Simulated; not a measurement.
# Cl2O2Gd2, HSE06: a self-consistent calculation at fixed positions

Program: an electronic-structure code (development build), plane waves with its own PAW datasets. The cell is a known structure type with other elements put in, at an estimated volume. It was generated, and needn't be a real material.

## Input

Lengths are in Å, energies in eV and positions fractional. Keys for the starting density, mixing and convergence are left out.

```yaml
crystal:
  lattice:
    - [4.090447, 0.0, 0.0]
    - [0.0, 4.090447, 0.0]
    - [0.0, 0.0, 6.834003]
  atoms:
    - { symbol: Cl, position: [0.0, 0.5, 0.635] }
    - { symbol: Cl, position: [0.5, 0.0, 0.365] }
    - { symbol: O, position: [0.0, 0.0, 0.0] }
    - { symbol: O, position: [0.5, 0.5, 0.0] }
    - { symbol: Gd, position: [0.0, 0.5, 0.178], spin: 7.0 }
    - { symbol: Gd, position: [0.5, 0.0, 0.822], spin: -7.0 }
kpoints:
  mp_grid: { grid: [3, 3, 2], shift: [0, 0, 0] }
magnetization:
  spin_polarized: true
scf:
  occupations: { method: fermi_dirac }
hamiltonian:
  pseudopotentials: { kind: paw }
  xc: hse06
basis:
  ecutwfc: 420
```

## Result

The hybrid ran on the mesh above. Its free energy and density were then corrected to a 5×5×3 mesh, by adding the change that a PBE run showed between the two meshes.

- Free energy: -21978.0541 eV per cell, -3663.0090 eV per atom (its zero depends on the PAW datasets)
- Valence electrons: 62
- k-points at the start of the run: 6
- Spin: collinear
- Total spin moment of the cell: about 0.0 μB

Electrons near each atom are the smooth valence density's integral over a sphere (radii in Å: Cl 1.28, O 0.95, Gd 1.40). The spheres may overlap, only waves up to 11 Å⁻¹ are summed, and the values aren't ionic charges. The spin moments are the program's own, from other spheres that don't overlap.

| Atom | Electrons | Spin moment, μB |
|---|---|---|
| Cl 1 | 6.26 | 0.00 |
| Cl 2 | 6.26 | 0.00 |
| O 3 | 5.71 | 0.00 |
| O 4 | 5.71 | 0.00 |
| Gd 5 | 15.53 | 6.91 |
| Gd 6 | 15.53 | -6.91 |

Long-wave Fourier components of the smooth valence density, as its integral over the cell times exp(-iG·r), in electrons:

| h k l | d, Å | Re | Im |
|---|---|---|---|
| 0 0 1 | 6.834 | 17.2 | 0.00 |
| 0 1 1 | 3.510 | 0.00 | 14.5 |
| 0 1 -1 | 3.510 | 0.00 | -14.5 |
| 1 0 1 | 3.510 | 0.00 | -14.5 |
| 1 0 -1 | 3.510 | 0.00 | 14.5 |
| 0 0 2 | 3.417 | -5.16 | 0.00 |
| 1 1 0 | 2.892 | -17.8 | 0.00 |
| 1 -1 0 | 2.892 | -17.8 | 0.00 |
| 1 1 1 | 2.664 | 4.18 | 0.00 |
| 1 1 -1 | 2.664 | 4.18 | 0.00 |
| 1 -1 1 | 2.664 | 4.18 | 0.00 |
| 1 -1 -1 | 2.664 | 4.18 | 0.00 |
| 0 1 2 | 2.622 | 0.00 | 20.1 |
| 0 1 -2 | 2.622 | 0.00 | -20.1 |

This state isn't known to be the ground state.
